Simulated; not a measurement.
# S16Mn16Se, r2SCAN: a self-consistent calculation at fixed positions

Program: an electronic-structure code (development build), plane waves with its own PAW datasets. The cell is a crystal's, with a point defect. It was generated, and needn't be a real material.

## Input

Lengths are in Å, energies in eV and positions fractional. Keys for the starting density, mixing and convergence are left out.

```yaml
crystal:
  lattice:
    - [-5.408598, -0.105484, 5.238862]
    - [5.410642, -0.000571, 5.240906]
    - [0.104913, 10.701954, -0.106055]
  atoms:
    - { symbol: S, position: [0.018773, 0.493708, 0.252674] }
    - { symbol: S, position: [0.98705, 0.996942, 0.242354] }
    - { symbol: S, position: [0.271556, 0.733161, 0.488848] }
    - { symbol: S, position: [0.024697, 0.996568, 0.743058] }
    - { symbol: S, position: [0.256229, 0.255707, 0.492137] }
    - { symbol: S, position: [0.00652, 0.512645, 0.745133] }
    - { symbol: S, position: [0.49149, 0.017328, 0.756605] }
    - { symbol: S, position: [0.247148, 0.259644, 0.99749] }
    - { symbol: S, position: [0.474608, 0.495851, 0.754232] }
    - { symbol: S, position: [0.259429, 0.734063, 0.988663] }
    - { symbol: S, position: [0.750601, 0.259353, 0.99714] }
    - { symbol: S, position: [0.497617, 0.493209, 0.247833] }
    - { symbol: S, position: [0.727592, 0.766244, 0.993366] }
    - { symbol: S, position: [0.499867, 0.019904, 0.259572] }
    - { symbol: S, position: [0.732524, 0.773001, 0.518891] }
    - { symbol: S, position: [0.742508, 0.226925, 0.485217] }
    - { symbol: Mn, position: [0.013051, 0.978219, 0.000615] }
    - { symbol: Mn, position: [0.999253, 0.502171, 0.011528] }
    - { symbol: Mn, position: [0.239311, 0.251815, 0.253692] }
    - { symbol: Mn, position: [0.001968, 0.503177, 0.512074] }
    - { symbol: Mn, position: [0.233652, 0.767152, 0.25643] }
    - { symbol: Mn, position: [0.013327, 0.011261, 0.49908] }
    - { symbol: Mn, position: [0.493101, 0.50415, 0.484762] }
    - { symbol: Mn, position: [0.251143, 0.744993, 0.739856] }
    - { symbol: Mn, position: [0.489441, 0.990702, 0.508815] }
    - { symbol: Mn, position: [0.250562, 0.24918, 0.741195] }
    - { symbol: Mn, position: [0.746962, 0.758459, 0.761733] }
    - { symbol: Mn, position: [0.505602, 0.014373, 0.996216] }
    - { symbol: Mn, position: [0.744665, 0.269637, 0.737405] }
    - { symbol: Mn, position: [0.513835, 0.487936, 0.006344] }
    - { symbol: Mn, position: [0.765758, 0.244398, 0.233801] }
    - { symbol: Mn, position: [0.734044, 0.752504, 0.254744] }
    - { symbol: Se, position: [0.48054, 0.255853, 0.402904] }
kpoints:
  mp_grid: { grid: [3, 3, 2], shift: [0.0, 0.0, 0.0] }
magnetization:
  spin_polarized: false
scf:
  occupations: { method: gaussian, width: 0.0263 }
  lower_state_search: "off"
hamiltonian:
  pseudopotentials: { kind: paw }
  xc: r2scan
basis:
  ecutwfc: 500
```

## Result

- Free energy: -82401.5367 eV per cell, -2497.0163 eV per atom (its zero depends on the PAW datasets)
- Energy extrapolated to zero smearing: -82401.5139 eV per cell
- Valence electrons: 352
- k-points at the start of the run: 10
- Spin: not polarised

Electrons near each atom are the smooth valence density's integral over a sphere (radii in Å: S 1.32, Mn 1.40, Se 1.40). The spheres may overlap, only waves up to 11 Å⁻¹ are summed, and the values aren't ionic charges.

| Atom | Electrons |
|---|---|
| S 1 | 5.30 |
| S 2 | 5.32 |
| S 3 | 5.34 |
| S 4 | 5.27 |
| S 5 | 5.79 |
| S 6 | 5.29 |
| S 7 | 5.29 |
| S 8 | 5.25 |
| S 9 | 5.28 |
| S 10 | 5.24 |
| S 11 | 5.31 |
| S 12 | 5.37 |
| S 13 | 5.30 |
| S 14 | 5.38 |
| S 15 | 5.26 |
| S 16 | 5.49 |
| Mn 17 | 13.88 |
| Mn 18 | 13.92 |
| Mn 19 | 14.26 |
| Mn 20 | 13.91 |
| Mn 21 | 13.95 |
| Mn 22 | 13.93 |
| Mn 23 | 14.67 |
| Mn 24 | 14.02 |
| Mn 25 | 14.38 |
| Mn 26 | 14.05 |
| Mn 27 | 13.92 |
| Mn 28 | 13.96 |
| Mn 29 | 13.84 |
| Mn 30 | 14.01 |
| Mn 31 | 14.07 |
| Mn 32 | 13.85 |
| Se 33 | 16.52 |

Long-wave Fourier components of the smooth valence density, as its integral over the cell times exp(-iG·r), in electrons:

| h k l | d, Å | Re | Im |
|---|---|---|---|
| 0 0 1 | 10.699 | -14.2 | -9.41 |
| 0 1 0 | 7.529 | 0.06 | -15.7 |
| 1 0 0 | 7.524 | -16.0 | -6.58 |
| 1 0 -1 | 6.237 | 12.0 | 2.44 |
| 0 1 -1 | 6.160 | 9.56 | 11.0 |
| 0 1 1 | 6.155 | -11.3 | 10.7 |
| 1 0 1 | 6.075 | 12.3 | 13.8 |
| 1 -1 0 | 5.409 | 2.10 | -14.3 |
| 0 0 2 | 5.349 | 4.57 | 8.69 |
| 1 1 0 | 5.239 | -1.28 | 13.9 |
| 1 -1 -1 | 4.865 | 2.96 | 7.92 |
| 1 -1 1 | 4.790 | -5.21 | 0.79 |
| 1 1 -1 | 4.743 | -5.05 | -3.72 |
| 1 1 1 | 4.668 | 7.02 | -10.1 |

This state isn't known to be the ground state.
